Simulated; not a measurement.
# Si4C3P, PBE: a self-consistent calculation at fixed positions

Program: an electronic-structure code (development build), plane waves with its own PAW datasets. The cell is a crystal's, with a point defect. It was generated, and needn't be a real material.

## Input

Lengths are in Å, energies in eV and positions fractional. Keys for the starting density, mixing and convergence are left out.

```yaml
crystal:
  lattice:
    - [-2.170151, 2.325711, 4.649221]
    - [2.330781, -2.285996, 4.709679]
    - [2.254825, 2.310212, 0.050086]
  atoms:
    - { symbol: Si, position: [0.945361, 0.984915, 0.04364] }
    - { symbol: Si, position: [0.987178, 0.504104, 0.521705] }
    - { symbol: Si, position: [0.49183, 0.978856, 0.487657] }
    - { symbol: Si, position: [0.493805, 0.465962, 0.997738] }
    - { symbol: C, position: [0.048506, 0.139899, 0.551753] }
    - { symbol: C, position: [0.095999, 0.607439, 0.037014] }
    - { symbol: C, position: [0.620256, 0.13085, 0.06156] }
    - { symbol: P, position: [0.594575, 0.610564, 0.561292] }
kpoints:
  mp_grid: { grid: [4, 4, 6], shift: [0.5, 0.0, 0.0] }
magnetization:
  spin_polarized: false
scf:
  occupations: { method: fermi_dirac }
  lower_state_search: "off"
hamiltonian:
  pseudopotentials: { kind: paw }
  xc: pbe
basis:
  ecutwfc: 420
```

## Result

- Free energy: -4046.1570 eV per cell, -505.7696 eV per atom (its zero depends on the PAW datasets)
- Energy extrapolated to zero smearing: -4046.1329 eV per cell
- Valence electrons: 33
- k-points at the start of the run: 48
- Spin: not polarised

Electrons near each atom are the smooth valence density's integral over a sphere (radii in Å: Si 1.40, C 1.06, P 1.39). The spheres may overlap, only waves up to 11 Å⁻¹ are summed, and the values aren't ionic charges.

| Atom | Electrons |
|---|---|
| Si 1 | 4.29 |
| Si 2 | 4.34 |
| Si 3 | 3.90 |
| Si 4 | 4.72 |
| C 5 | 3.78 |
| C 6 | 4.00 |
| C 7 | 4.22 |
| P 8 | 5.91 |

Long-wave Fourier components of the smooth valence density, as its integral over the cell times exp(-iG·r), in electrons:

| h k l | d, Å | Re | Im |
|---|---|---|---|
| 0 1 0 | 5.353 | -0.91 | -0.63 |
| 1 0 0 | 5.258 | 0.45 | 2.25 |
| 1 1 0 | 4.677 | 1.05 | 1.08 |
| 0 0 1 | 3.226 | 0.58 | -0.17 |
| 1 -1 0 | 3.221 | -0.94 | 1.33 |
| 1 2 0 | 2.828 | 0.48 | -1.20 |
| 1 0 1 | 2.797 | -0.40 | 0.49 |
| 2 1 0 | 2.786 | -0.55 | 0.24 |
| 0 1 -1 | 2.767 | -0.38 | 0.85 |
| 0 1 1 | 2.760 | -0.66 | -0.38 |
| 1 0 -1 | 2.705 | -0.87 | -0.08 |
| 1 1 1 | 2.695 | 3.69 | 8.28 |
| 0 2 0 | 2.677 | 3.00 | -7.32 |
| 2 0 0 | 2.629 | 5.64 | -5.95 |

This state isn't known to be the ground state.
